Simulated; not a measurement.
# H6Ba2Be2, r2SCAN: a self-consistent calculation at fixed positions

Program: an electronic-structure code (development build), plane waves with its own PAW datasets. The cell is a slab in vacuum. It was generated, and needn't be a real material.

## Input

Lengths are in Å, energies in eV and positions fractional. Keys for the starting density, mixing and convergence are left out.

```yaml
crystal:
  lattice:
    - [4.918087, 0.0, 0.0]
    - [-2.346875, -7.18892, 0.0]
    - [0.0, 0.0, 21.98512573]
  atoms:
    - { symbol: H, position: [0.904841, 0.627615, 0.44112985] }
    - { symbol: H, position: [0.061279, 0.35896, 0.56305225] }
    - { symbol: Ba, position: [0.172671, 0.778879, 0.55839623] }
    - { symbol: Ba, position: [0.810726, 0.216382, 0.43386826] }
    - { symbol: H, position: [0.708915, 0.84422, 0.48352966] }
    - { symbol: H, position: [0.320632, 0.178518, 0.61337497] }
    - { symbol: H, position: [0.304083, 0.177683, 0.51661488] }
    - { symbol: H, position: [0.71638, 0.841628, 0.38662504] }
    - { symbol: Be, position: [0.749411, 0.748958, 0.44067064] }
    - { symbol: Be, position: [0.244528, 0.244929, 0.56275613] }
kpoints:
  mp_grid: { grid: [4, 3, 1], shift: [0.0, 0.0, 0.0] }
magnetization:
  spin_polarized: false
scf:
  occupations: { method: gaussian, width: 0.015 }
  lower_state_search: "off"
hamiltonian:
  pseudopotentials: { kind: paw }
  xc: r2scan
efield:
  axis: 3
  dipole_correction: true
  amplitude: 0.096
basis:
  ecutwfc: 500
```

## Result

- Free energy: -12210.4842 eV per cell, -1221.0484 eV per atom (its zero depends on the PAW datasets)
- Energy extrapolated to zero smearing: -12210.4840 eV per cell
- Valence electrons: 30
- k-points at the start of the run: 7
- Spin: not polarised

Electrons near each atom are the smooth valence density's integral over a sphere (radii in Å: H 0.66, Ba 1.40, Be 1.31). The spheres may overlap, only waves up to 11 Å⁻¹ are summed, and the values aren't ionic charges.

| Atom | Electrons |
|---|---|
| H 1 | 0.70 |
| H 2 | 0.68 |
| Ba 3 | 7.28 |
| Ba 4 | 7.27 |
| H 5 | 0.76 |
| H 6 | 0.72 |
| H 7 | 0.77 |
| H 8 | 0.69 |
| Be 9 | 2.47 |
| Be 10 | 2.53 |

Long-wave Fourier components of the smooth valence density, as its integral over the cell times exp(-iG·r), in electrons:

| h k l | d, Å | Re | Im |
|---|---|---|---|
| 0 0 1 | 21.985 | -27.0 | -0.41 |
| 0 0 2 | 10.993 | 19.1 | 0.59 |
| 0 0 3 | 7.328 | -9.22 | -0.45 |
| 0 1 0 | 7.189 | 3.67 | -0.14 |
| 0 1 1 | 6.833 | -5.44 | -0.24 |
| 0 1 -1 | 6.833 | -0.98 | 0.17 |
| 0 1 2 | 6.016 | 6.31 | 0.80 |
| 0 1 -2 | 6.016 | -2.19 | 0.16 |
| 0 0 4 | 5.496 | 0.29 | 0.06 |
| 0 1 3 | 5.132 | -6.52 | -1.26 |
| 0 1 -3 | 5.132 | 5.02 | -0.68 |
| 1 0 0 | 4.675 | 5.45 | 0.42 |
| 1 -1 0 | 4.631 | -4.71 | -0.43 |
| 1 0 1 | 4.573 | 1.51 | -0.26 |

This state isn't known to be the ground state.
